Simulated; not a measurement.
# C2NH7, r2SCAN: a self-consistent calculation at fixed positions

Program: an electronic-structure code (development build), plane waves with its own PAW datasets. The system is an isolated atom, molecule or cluster in a periodic box.

## Input

Lengths are in Å, energies in eV and positions fractional. Keys for the starting density, mixing and convergence are left out.

```yaml
crystal:
  lattice:
    - [14.340119, 0.0, 0.0]
    - [0.0, 14.163193, 0.0]
    - [0.0, 0.0, 14.208227]
  atoms:
    - { symbol: C, position: [0.55781565, 0.524857683, 0.548480724] }
    - { symbol: C, position: [0.515916974, 0.531329467, 0.451569917] }
    - { symbol: "N", position: [0.43951361, 0.461597713, 0.441798412] }
    - { symbol: H, position: [0.605857614, 0.580172003, 0.559014366] }
    - { symbol: H, position: [0.592478198, 0.457454279, 0.555663333] }
    - { symbol: H, position: [0.502321891, 0.529902365, 0.602198865] }
    - { symbol: H, position: [0.569015887, 0.515303415, 0.397801135] }
    - { symbol: H, position: [0.488957308, 0.600934015, 0.439758717] }
    - { symbol: H, position: [0.466061455, 0.399065985, 0.458041738] }
    - { symbol: H, position: [0.394142386, 0.476437419, 0.496497808] }
kpoints:
  mp_grid: { grid: [1, 1, 1], shift: [0.0, 0.0, 0.0] }
magnetization:
  spin_polarized: false
scf:
  occupations: { method: fermi_dirac }
  lower_state_search: "off"
hamiltonian:
  pseudopotentials: { kind: paw }
  xc: r2scan
basis:
  ecutwfc: 500
```

## Result

- Free energy: -1001.3045 eV per cell, -100.1304 eV per atom (its zero depends on the PAW datasets)
- Energy extrapolated to zero smearing: -1001.3045 eV per cell
- Valence electrons: 20
- k-points at the start of the run: 1
- Spin: not polarised

Electrons near each atom are the smooth valence density's integral over a sphere (radii in Å: C 1.06, N 1.02, H 0.66). The spheres may overlap, only waves up to 11 Å⁻¹ are summed, and the values aren't ionic charges.

| Atom | Electrons |
|---|---|
| C 1 | 4.72 |
| C 2 | 4.74 |
| N 3 | 5.47 |
| H 4 | 0.93 |
| H 5 | 0.90 |
| H 6 | 0.87 |
| H 7 | 0.88 |
| H 8 | 0.92 |
| H 9 | 1.03 |
| H 10 | 0.95 |

Long-wave Fourier components of the smooth valence density, as its integral over the cell times exp(-iG·r), in electrons:

| h k l | d, Å | Re | Im |
|---|---|---|---|
| 1 0 0 | 14.340 | -18.3 | 0.58 |
| 0 0 1 | 14.208 | -18.2 | -1.81 |
| 0 1 0 | 14.163 | -18.8 | 0.53 |
| 1 0 1 | 10.093 | 15.3 | 1.27 |
| 1 0 -1 | 10.093 | 17.9 | -2.25 |
| 1 1 0 | 10.077 | 16.0 | -1.10 |
| 1 -1 0 | 10.077 | 18.2 | -0.02 |
| 0 1 1 | 10.031 | 16.6 | 1.21 |
| 0 1 -1 | 10.031 | 17.6 | -2.12 |
| 1 1 1 | 8.220 | -13.0 | -0.55 |
| 1 1 -1 | 8.220 | -16.2 | 2.43 |
| 1 -1 1 | 8.220 | -15.8 | -1.72 |
| 1 -1 -1 | 8.220 | -17.4 | 1.73 |
| 2 0 0 | 7.170 | 13.7 | -0.92 |

This state isn't known to be the ground state.
